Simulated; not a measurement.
# Cs2InNaF6, PBE: a self-consistent calculation at fixed positions

Program: an electronic-structure code (development build), plane waves with its own PAW datasets. The cell is strained, with displaced atoms. It was generated, and needn't be a real material.

## Input

Lengths are in Å, energies in eV and positions fractional. Keys for the starting density, mixing and convergence are left out.

```yaml
crystal:
  lattice:
    - [0.188059, 4.463954, 4.688748]
    - [4.511344, 0.219853, 4.656954]
    - [4.540948, 4.461764, 0.190249]
  atoms:
    - { symbol: Cs, position: [0.25215, 0.248388, 0.249615] }
    - { symbol: Cs, position: [0.755675, 0.739211, 0.749778] }
    - { symbol: In, position: [0.012948, 0.995017, 0.996204] }
    - { symbol: Na, position: [0.494129, 0.498856, 0.506677] }
    - { symbol: F, position: [0.76248, 0.232173, 0.228871] }
    - { symbol: F, position: [0.226205, 0.768607, 0.232642] }
    - { symbol: F, position: [0.229537, 0.77621, 0.768973] }
    - { symbol: F, position: [0.777743, 0.223212, 0.77031] }
    - { symbol: F, position: [0.229323, 0.237276, 0.757237] }
    - { symbol: F, position: [0.766529, 0.77928, 0.225831] }
kpoints:
  mp_grid: { grid: [4, 4, 4], shift: [0.0, 0.0, 0.5] }
magnetization:
  spin_polarized: false
scf:
  occupations: { method: fermi_dirac }
  lower_state_search: "off"
hamiltonian:
  pseudopotentials: { kind: paw }
  xc: pbe
basis:
  ecutwfc: 420
```

## Result

- Free energy: -23286.1635 eV per cell, -2328.6163 eV per atom (its zero depends on the PAW datasets)
- Energy extrapolated to zero smearing: -23286.1635 eV per cell
- Valence electrons: 82
- k-points at the start of the run: 32
- Spin: not polarised

Electrons near each atom are the smooth valence density's integral over a sphere (radii in Å: Cs 1.40, In 1.40, Na 1.40, F 0.96). The spheres may overlap, only waves up to 11 Å⁻¹ are summed, and the values aren't ionic charges.

| Atom | Electrons |
|---|---|
| Cs 1 | 6.71 |
| Cs 2 | 6.71 |
| In 3 | 11.98 |
| Na 4 | 8.27 |
| F 5 | 6.71 |
| F 6 | 6.75 |
| F 7 | 6.74 |
| F 8 | 6.73 |
| F 9 | 6.71 |
| F 10 | 6.71 |

Long-wave Fourier components of the smooth valence density, as its integral over the cell times exp(-iG·r), in electrons:

| h k l | d, Å | Re | Im |
|---|---|---|---|
| 1 1 1 | 5.371 | 8.66 | -0.23 |
| 0 0 1 | 5.080 | 6.89 | 0.62 |
| 1 0 0 | 5.075 | 7.50 | -1.03 |
| 0 1 0 | 5.024 | 7.42 | 0.13 |
| 1 1 0 | 4.572 | 19.7 | 0.34 |
| 0 1 1 | 4.426 | 19.8 | 0.31 |
| 1 0 1 | 4.345 | 19.9 | 1.17 |
| 1 2 1 | 3.234 | 11.1 | 1.47 |
| 2 1 1 | 3.228 | 11.0 | -0.49 |
| 1 1 2 | 3.178 | 10.7 | 0.53 |
| 1 0 -1 | 3.128 | 10.2 | -0.24 |
| 0 1 -1 | 3.076 | 10.2 | 1.02 |
| 1 -1 0 | 3.029 | 10.0 | -0.46 |
| 2 2 1 | 2.814 | 0.04 | -0.71 |

This state isn't known to be the ground state.
